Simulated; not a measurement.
# I2Zn2O7H2, LDA: a self-consistent calculation at fixed positions

Program: an electronic-structure code (development build), plane waves with its own PAW datasets. The cell is a crystal's, with a point defect. It was generated, and needn't be a real material.

## Input

Lengths are in Å, energies in eV and positions fractional. Keys for the starting density, mixing and convergence are left out.

```yaml
crystal:
  lattice:
    - [4.792502, -0.030954, 0.045486]
    - [2.433446, -5.553457, 0.106188]
    - [-0.059422, 0.093991, -6.341355]
  atoms:
    - { symbol: I, position: [0.787201, 0.385862, 0.652739] }
    - { symbol: I, position: [0.176849, 0.607661, 0.156585] }
    - { symbol: Zn, position: [0.449555, 0.009586, 0.896972] }
    - { symbol: Zn, position: [0.452017, 0.014629, 0.415036] }
    - { symbol: O, position: [0.70791, 0.117386, 0.637511] }
    - { symbol: O, position: [0.81875, 0.892049, 0.155034] }
    - { symbol: O, position: [0.037708, 0.32284, 0.431963] }
    - { symbol: O, position: [0.337576, 0.680623, 0.925891] }
    - { symbol: O, position: [0.867537, 0.67414, 0.93798] }
    - { symbol: O, position: [0.216766, 0.160662, 0.127184] }
    - { symbol: O, position: [0.372675, 0.814045, 0.640122] }
    - { symbol: H, position: [0.039525, 0.330091, 0.137683] }
    - { symbol: H, position: [0.379472, 0.660267, 0.616781] }
kpoints:
  mp_grid: { grid: [4, 3, 3], shift: [0.0, 0.5, 0.0] }
magnetization:
  spin_polarized: false
scf:
  occupations: { method: fermi_dirac, width: 0.0673 }
  lower_state_search: "off"
hamiltonian:
  pseudopotentials: { kind: paw }
  xc: lda
total_charge: 1
basis:
  ecutwfc: 420
```

## Result

- Free energy: -25112.5074 eV per cell, -1931.7313 eV per atom (its zero depends on the PAW datasets)
- Energy extrapolated to zero smearing: -25112.4663 eV per cell
- Valence electrons: 101
- k-points at the start of the run: 19
- Spin: not polarised

Electrons near each atom are the smooth valence density's integral over a sphere (radii in Å: I 1.40, Zn 1.40, O 0.95, H 0.66). The spheres may overlap, only waves up to 11 Å⁻¹ are summed, and the values aren't ionic charges.

| Atom | Electrons |
|---|---|
| I 1 | 15.72 |
| I 2 | 15.74 |
| Zn 3 | 11.44 |
| Zn 4 | 11.25 |
| O 5 | 5.68 |
| O 6 | 5.59 |
| O 7 | 5.73 |
| O 8 | 5.66 |
| O 9 | 5.56 |
| O 10 | 5.75 |
| O 11 | 5.81 |
| H 12 | 0.91 |
| H 13 | 1.19 |

Long-wave Fourier components of the smooth valence density, as its integral over the cell times exp(-iG·r), in electrons:

| h k l | d, Å | Re | Im |
|---|---|---|---|
| 0 0 1 | 6.338 | 3.86 | 3.14 |
| 0 1 0 | 5.536 | 4.97 | 3.06 |
| 1 1 0 | 4.418 | -14.0 | -6.25 |
| 1 0 0 | 4.377 | -5.76 | -6.59 |
| 0 1 -1 | 4.232 | -7.04 | 19.6 |
| 0 1 1 | 4.109 | 2.50 | 18.3 |
| 1 1 -1 | 3.675 | -22.3 | 5.24 |
| 1 0 -1 | 3.611 | 21.6 | -1.27 |
| 1 0 1 | 3.593 | -13.7 | -24.1 |
| 1 1 1 | 3.576 | 12.7 | 26.3 |
| 0 0 2 | 3.169 | 4.57 | -12.1 |
| 1 2 0 | 2.942 | -34.6 | 5.07 |
| 1 -1 0 | 2.906 | -33.5 | 1.40 |
| 0 1 -2 | 2.786 | 7.74 | -13.6 |

This state isn't known to be the ground state.
